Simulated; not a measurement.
# F6TiPb2K, PBE: a self-consistent calculation at fixed positions

Program: an electronic-structure code (development build), plane waves with its own PAW datasets. The cell is a known structure type with other elements put in, then strained and with its atoms displaced. It was generated, and needn't be a real material.

## Input

Lengths are in Å, energies in eV and positions fractional. Keys for the starting density, mixing and convergence are left out.

```yaml
crystal:
  lattice:
    - [0.052085, 4.366635, 4.292572]
    - [4.414084, 0.01524, 4.329417]
    - [4.421748, 4.411144, 0.007576]
  atoms:
    - { symbol: F, position: [0.789891, 0.246448, 0.21866] }
    - { symbol: F, position: [0.178968, 0.765725, 0.25794] }
    - { symbol: F, position: [0.229154, 0.762469, 0.76338] }
    - { symbol: F, position: [0.837553, 0.182644, 0.785143] }
    - { symbol: F, position: [0.210743, 0.251389, 0.757114] }
    - { symbol: F, position: [0.784624, 0.787484, 0.280863] }
    - { symbol: Ti, position: [0.000791, 0.040269, 0.988524] }
    - { symbol: Pb, position: [0.218468, 0.199793, 0.284866] }
    - { symbol: Pb, position: [0.754307, 0.78721, 0.749223] }
    - { symbol: K, position: [0.493668, 0.479168, 0.514701] }
kpoints:
  mp_grid: { grid: [4, 4, 4], shift: [0.0, 0.5, 0.0] }
magnetization:
  spin_polarized: false
scf:
  occupations: { method: fermi_dirac }
  lower_state_search: "off"
hamiltonian:
  pseudopotentials: { kind: paw }
  xc: pbe
total_charge: -1
basis:
  ecutwfc: 420
```

## Result

- Free energy: -32695.7715 eV per cell, -3269.5771 eV per atom (its zero depends on the PAW datasets)
- Energy extrapolated to zero smearing: -32695.6423 eV per cell
- Valence electrons: 92
- k-points at the start of the run: 32
- Spin: not polarised

Electrons near each atom are the smooth valence density's integral over a sphere (radii in Å: F 0.96, Ti 1.40, Pb 1.40, K 1.40). The spheres may overlap, only waves up to 11 Å⁻¹ are summed, and the values aren't ionic charges.

| Atom | Electrons |
|---|---|
| F 1 | 6.74 |
| F 2 | 6.72 |
| F 3 | 6.69 |
| F 4 | 6.86 |
| F 5 | 6.78 |
| F 6 | 6.70 |
| Ti 7 | 12.74 |
| Pb 8 | 11.93 |
| Pb 9 | 11.92 |
| K 10 | 8.07 |

Long-wave Fourier components of the smooth valence density, as its integral over the cell times exp(-iG·r), in electrons:

| h k l | d, Å | Re | Im |
|---|---|---|---|
| 1 1 1 | 5.062 | 5.71 | -3.74 |
| 0 0 1 | 5.051 | 2.09 | 1.57 |
| 0 1 0 | 5.040 | 13.5 | -2.58 |
| 1 0 0 | 4.983 | 16.4 | -0.60 |
| 0 1 1 | 4.391 | 7.69 | -3.04 |
| 1 0 1 | 4.381 | 9.63 | 1.27 |
| 1 1 0 | 4.307 | 9.54 | -1.93 |
| 1 1 2 | 3.123 | 16.1 | -4.32 |
| 1 2 1 | 3.091 | 15.6 | 4.21 |
| 0 1 -1 | 3.082 | 16.0 | -3.04 |
| 1 -1 0 | 3.080 | 19.6 | 5.56 |
| 2 1 1 | 3.061 | 21.1 | 2.10 |
| 1 0 -1 | 3.059 | 15.6 | 3.53 |
| 1 2 2 | 2.659 | 12.0 | -5.80 |

This state isn't known to be the ground state.
